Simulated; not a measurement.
# PdCo2Al9, r2SCAN: a self-consistent calculation at fixed positions

Program: an electronic-structure code (development build), plane waves with its own PAW datasets. The cell is a known structure type with other elements put in, then strained and with its atoms displaced. It was generated, and needn't be a real material.

## Input

Lengths are in Å, energies in eV and positions fractional. Keys for the starting density, mixing and convergence are left out.

```yaml
crystal:
  lattice:
    - [7.650853, 0.135755, 0.064539]
    - [-3.70786, 6.483298, 0.136327]
    - [0.031987, 0.096485, 3.765695]
  atoms:
    - { symbol: Pd, position: [0.015102, 0.964625, 0.046629] }
    - { symbol: Co, position: [0.304783, 0.645698, 0.036982] }
    - { symbol: Co, position: [0.653205, 0.327457, 0.01543] }
    - { symbol: Al, position: [0.524369, 0.005972, 0.938209] }
    - { symbol: Al, position: [0.505484, 0.525969, 0.021064] }
    - { symbol: Al, position: [0.974815, 0.526684, 0.985959] }
    - { symbol: Al, position: [0.207032, 0.389204, 0.548108] }
    - { symbol: Al, position: [0.781509, 0.162374, 0.443425] }
    - { symbol: Al, position: [0.606022, 0.794159, 0.51627] }
    - { symbol: Al, position: [0.763615, 0.582928, 0.622416] }
    - { symbol: Al, position: [0.18822, 0.823364, 0.547257] }
    - { symbol: Al, position: [0.432929, 0.203104, 0.504329] }
kpoints:
  mp_grid: { grid: [3, 3, 5], shift: [0.0, 0.5, 0.5] }
magnetization:
  spin_polarized: false
scf:
  occupations: { method: fermi_dirac }
  lower_state_search: "off"
hamiltonian:
  pseudopotentials: { kind: paw }
  xc: r2scan
basis:
  ecutwfc: 500
```

## Result

- Free energy: -22110.6885 eV per cell, -1842.5574 eV per atom (its zero depends on the PAW datasets)
- Energy extrapolated to zero smearing: -22110.6035 eV per cell
- Valence electrons: 79
- k-points at the start of the run: 23
- Spin: not polarised

Electrons near each atom are the smooth valence density's integral over a sphere (radii in Å: Pd 1.40, Co 1.39, Al 1.40). The spheres may overlap, only waves up to 11 Å⁻¹ are summed, and the values aren't ionic charges.

| Atom | Electrons |
|---|---|
| Pd 1 | 17.07 |
| Co 2 | 17.18 |
| Co 3 | 17.62 |
| Al 4 | 2.69 |
| Al 5 | 2.85 |
| Al 6 | 2.60 |
| Al 7 | 2.07 |
| Al 8 | 2.24 |
| Al 9 | 2.40 |
| Al 10 | 2.66 |
| Al 11 | 2.17 |
| Al 12 | 2.42 |

Long-wave Fourier components of the smooth valence density, as its integral over the cell times exp(-iG·r), in electrons:

| h k l | d, Å | Re | Im |
|---|---|---|---|
| 1 0 0 | 6.705 | -2.13 | -2.05 |
| 0 1 0 | 6.542 | -3.55 | 2.57 |
| 1 -1 0 | 6.503 | -2.53 | -6.34 |
| 1 1 0 | 3.847 | 39.0 | 8.04 |
| 2 -1 0 | 3.823 | 38.0 | -1.05 |
| 0 0 1 | 3.762 | 37.9 | -6.90 |
| 1 -2 0 | 3.732 | 36.7 | -7.92 |
| 2 0 0 | 3.352 | -2.24 | -7.29 |
| 1 0 1 | 3.338 | -2.17 | -4.24 |
| 0 1 1 | 3.335 | -1.94 | 0.09 |
| 1 -1 -1 | 3.273 | -3.15 | -3.52 |
| 0 2 0 | 3.271 | 1.18 | 2.94 |
| 2 -2 0 | 3.252 | -3.34 | -7.87 |
| 1 -1 1 | 3.239 | -1.37 | -5.99 |

This state isn't known to be the ground state.
